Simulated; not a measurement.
# PNd3In, a composed functional: a self-consistent calculation at fixed positions

Program: an electronic-structure code (development build), plane waves with its own PAW datasets. The cell is a known structure type with other elements put in, at an estimated volume. It was generated, and needn't be a real material.

## Input

Lengths are in Å, energies in eV and positions fractional. Keys for the starting density, mixing and convergence are left out.

```yaml
crystal:
  lattice:
    - [5.210499, 0.0, 0.0]
    - [0.0, 5.210499, 0.0]
    - [0.0, 0.0, 5.210499]
  atoms:
    - { symbol: P, position: [0.5, 0.5, 0.5] }
    - { symbol: Nd, position: [0.5, 0.5, 0.0] }
    - { symbol: Nd, position: [0.0, 0.5, 0.5] }
    - { symbol: Nd, position: [0.5, 0.0, 0.5] }
    - { symbol: In, position: [0.0, 0.0, 0.0] }
kpoints:
  mp_grid: { grid: [4, 4, 4], shift: [0.5, 0.5, 0.5] }
magnetization:
  spin_polarized: false
scf:
  occupations: { method: methfessel_paxton, width: 0.2001 }
  lower_state_search: "off"
hamiltonian:
  pseudopotentials: { kind: paw }
  xc: { exchange: { pbe: 0.74, rpw86: 0.26 }, correlation: pbe }
basis:
  ecutwfc: 420
```

## Result

- Free energy: -28406.3894 eV per cell, -5681.2779 eV per atom (its zero depends on the PAW datasets)
- Energy extrapolated to zero smearing: -28406.3576 eV per cell
- Valence electrons: 60
- k-points at the start of the run: 4
- Spin: not polarised

Electrons near each atom are the smooth valence density's integral over a sphere (radii in Å: P 1.39, Nd 1.40, In 1.40). The spheres may overlap, only waves up to 11 Å⁻¹ are summed, and the values aren't ionic charges.

| Atom | Electrons |
|---|---|
| P 1 | 5.20 |
| Nd 2 | 11.64 |
| Nd 3 | 11.64 |
| Nd 4 | 11.64 |
| In 5 | 11.39 |

Long-wave Fourier components of the smooth valence density, as its integral over the cell times exp(-iG·r), in electrons:

| h k l | d, Å | Re | Im |
|---|---|---|---|
| 0 0 1 | 5.210 | -3.58 | 0.00 |
| 0 1 0 | 5.210 | -3.58 | 0.00 |
| 1 0 0 | 5.210 | -3.58 | 0.00 |
| 0 1 1 | 3.684 | 3.48 | 0.00 |
| 0 1 -1 | 3.684 | 3.48 | 0.00 |
| 1 0 1 | 3.684 | 3.48 | 0.00 |
| 1 0 -1 | 3.684 | 3.48 | 0.00 |
| 1 1 0 | 3.684 | 3.48 | 0.00 |
| 1 -1 0 | 3.684 | 3.48 | 0.00 |
| 1 1 1 | 3.008 | 25.3 | 0.00 |
| 1 1 -1 | 3.008 | 25.3 | 0.00 |
| 1 -1 1 | 3.008 | 25.3 | 0.00 |
| 1 -1 -1 | 3.008 | 25.3 | 0.00 |
| 0 0 2 | 2.605 | 23.8 | 0.00 |

A later search on this cell and these settings reached a state 4.3 meV per atom lower, so the state above isn't the ground state.
